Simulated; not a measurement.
# Ti8O24Ca8, r2SCAN +U: a self-consistent calculation at fixed positions

Program: an electronic-structure code (development build), plane waves with its own PAW datasets. The cell is a crystal's, with a point defect. It was generated, and needn't be a real material. It carries a charge of +1 e.

## Input

Lengths are in Å, energies in eV and positions fractional. Keys for the starting density, mixing and convergence are left out.

```yaml
crystal:
  lattice:
    - [7.69716884, 0.0, 0.0]
    - [0.0, 7.69716884, 0.0]
    - [0.0, 0.0, 7.69716884]
  atoms:
    - { symbol: Ti, position: [0.0, 0.0, 0.0] }
    - { symbol: Ti, position: [0.0, 0.0, 0.5] }
    - { symbol: Ti, position: [0.0, 0.5, 0.0] }
    - { symbol: Ti, position: [0.0, 0.5, 0.5] }
    - { symbol: Ti, position: [0.5, 0.0, 0.0] }
    - { symbol: Ti, position: [0.5, 0.0, 0.5] }
    - { symbol: Ti, position: [0.5, 0.5, 0.013972775] }
    - { symbol: Ti, position: [0.5, 0.5, 0.486027225] }
    - { symbol: O, position: [0.25, 0.0, 0.0] }
    - { symbol: O, position: [0.25, 0.0, 0.5] }
    - { symbol: O, position: [0.25, 0.5, 0.0] }
    - { symbol: O, position: [0.25, 0.5, 0.5] }
    - { symbol: O, position: [0.75, 0.0, 0.0] }
    - { symbol: O, position: [0.75, 0.0, 0.5] }
    - { symbol: O, position: [0.75, 0.5, 0.0] }
    - { symbol: O, position: [0.75, 0.5, 0.5] }
    - { symbol: O, position: [0.0, 0.25, 0.0] }
    - { symbol: O, position: [0.0, 0.25, 0.5] }
    - { symbol: O, position: [0.0, 0.75, 0.0] }
    - { symbol: O, position: [0.0, 0.75, 0.5] }
    - { symbol: O, position: [0.5, 0.25, 0.0] }
    - { symbol: O, position: [0.5, 0.25, 0.5] }
    - { symbol: O, position: [0.5, 0.75, 0.0] }
    - { symbol: O, position: [0.5, 0.75, 0.5] }
    - { symbol: O, position: [0.0, 0.0, 0.25] }
    - { symbol: O, position: [0.0, 0.0, 0.75] }
    - { symbol: O, position: [0.0, 0.5, 0.25] }
    - { symbol: O, position: [0.0, 0.5, 0.75] }
    - { symbol: O, position: [0.5, 0.0, 0.25] }
    - { symbol: O, position: [0.5, 0.0, 0.75] }
    - { symbol: O, position: [0.5, 0.5, 0.25] }
    - { symbol: O, position: [0.5, 0.5, 0.75], spin: 1.0 }
    - { symbol: Ca, position: [0.25, 0.25, 0.25] }
    - { symbol: Ca, position: [0.25, 0.25, 0.75] }
    - { symbol: Ca, position: [0.25, 0.75, 0.25] }
    - { symbol: Ca, position: [0.25, 0.75, 0.75] }
    - { symbol: Ca, position: [0.75, 0.25, 0.25] }
    - { symbol: Ca, position: [0.75, 0.25, 0.75] }
    - { symbol: Ca, position: [0.75, 0.75, 0.25] }
    - { symbol: Ca, position: [0.75, 0.75, 0.75] }
kpoints:
  mp_grid: { grid: [3, 3, 3], shift: [0.0, 0.0, 0.0] }
magnetization:
  spin_polarized: true
scf:
  occupations: { method: fermi_dirac }
hamiltonian:
  pseudopotentials: { kind: paw }
  xc: r2scan
  hubbard:
    projectors: all-electron-ortho-atomic
    sites: [{ species: O, l: p, u_eff: 8.48 }]
basis:
  ecutwfc: 500
total_charge: 1
```

## Result

- Free energy: -48265.8749 eV per cell, -1206.6469 eV per atom (its zero depends on the PAW datasets)
- Energy extrapolated to zero smearing: -48265.8749 eV per cell
- Valence electrons: 319
- k-points at the start of the run: 14 (the crystal's symmetry wasn't imposed)
- Spin: collinear

Electrons near each atom are the smooth valence density's integral over a sphere (radii in Å: Ti 1.40, O 0.95, Ca 1.40). The spheres may overlap, only waves up to 11 Å⁻¹ are summed, and the values aren't ionic charges. The spin moments are the program's own, from other spheres that don't overlap.

| Atom | Electrons | Spin moment, μB |
|---|---|---|
| Ti 1 | 12.05 | 0.00 |
| Ti 2 | 12.05 | 0.00 |
| Ti 3 | 12.05 | 0.00 |
| Ti 4 | 12.05 | 0.00 |
| Ti 5 | 12.05 | 0.00 |
| Ti 6 | 12.05 | 0.00 |
| Ti 7 | 12.14 | -0.01 |
| Ti 8 | 12.14 | -0.01 |
| O 9 | 5.89 | 0.00 |
| O 10 | 5.89 | 0.00 |
| O 11 | 5.89 | 0.01 |
| O 12 | 5.89 | 0.01 |
| O 13 | 5.89 | 0.00 |
| O 14 | 5.89 | 0.00 |
| O 15 | 5.89 | 0.01 |
| O 16 | 5.89 | 0.01 |
| O 17 | 5.89 | 0.00 |
| O 18 | 5.89 | 0.00 |
| O 19 | 5.89 | 0.00 |
| O 20 | 5.89 | 0.00 |
| O 21 | 5.89 | 0.01 |
| O 22 | 5.89 | 0.01 |
| O 23 | 5.89 | 0.01 |
| O 24 | 5.89 | 0.01 |
| O 25 | 5.89 | 0.00 |
| O 26 | 5.89 | 0.00 |
| O 27 | 5.89 | 0.00 |
| O 28 | 5.89 | 0.00 |
| O 29 | 5.89 | 0.00 |
| O 30 | 5.89 | 0.00 |
| O 31 | 5.96 | -0.01 |
| O 32 | 5.59 | 0.81 |
| Ca 33 | 8.27 | 0.00 |
| Ca 34 | 8.27 | 0.00 |
| Ca 35 | 8.27 | 0.00 |
| Ca 36 | 8.27 | 0.00 |
| Ca 37 | 8.27 | 0.00 |
| Ca 38 | 8.27 | 0.00 |
| Ca 39 | 8.27 | 0.00 |
| Ca 40 | 8.27 | 0.00 |

Long-wave Fourier components of the smooth valence density, as the integral over the cell of the density times exp(-iG·r), in electrons:

| h k l | d, Å | Re | Im |
|---|---|---|---|
| 0 0 1 | 7.697 | 0.00 | -2.03 |
| 0 1 0 | 7.697 | 0.34 | 0.00 |
| 1 0 0 | 7.697 | 0.34 | 0.00 |
| 0 1 1 | 5.443 | 0.00 | 1.90 |
| 0 1 -1 | 5.443 | 0.00 | -1.90 |
| 1 0 1 | 5.443 | 0.00 | 1.90 |
| 1 0 -1 | 5.443 | 0.00 | -1.90 |
| 1 1 0 | 5.443 | -0.34 | 0.00 |
| 1 -1 0 | 5.443 | -0.26 | 0.00 |
| 1 1 1 | 4.444 | 0.00 | -1.84 |
| 1 1 -1 | 4.444 | 0.00 | 1.84 |
| 1 -1 1 | 4.444 | 0.00 | -1.74 |
| 1 -1 -1 | 4.444 | 0.00 | 1.74 |
| 0 0 2 | 3.849 | 54.9 | 0.00 |

This state isn't known to be the ground state.
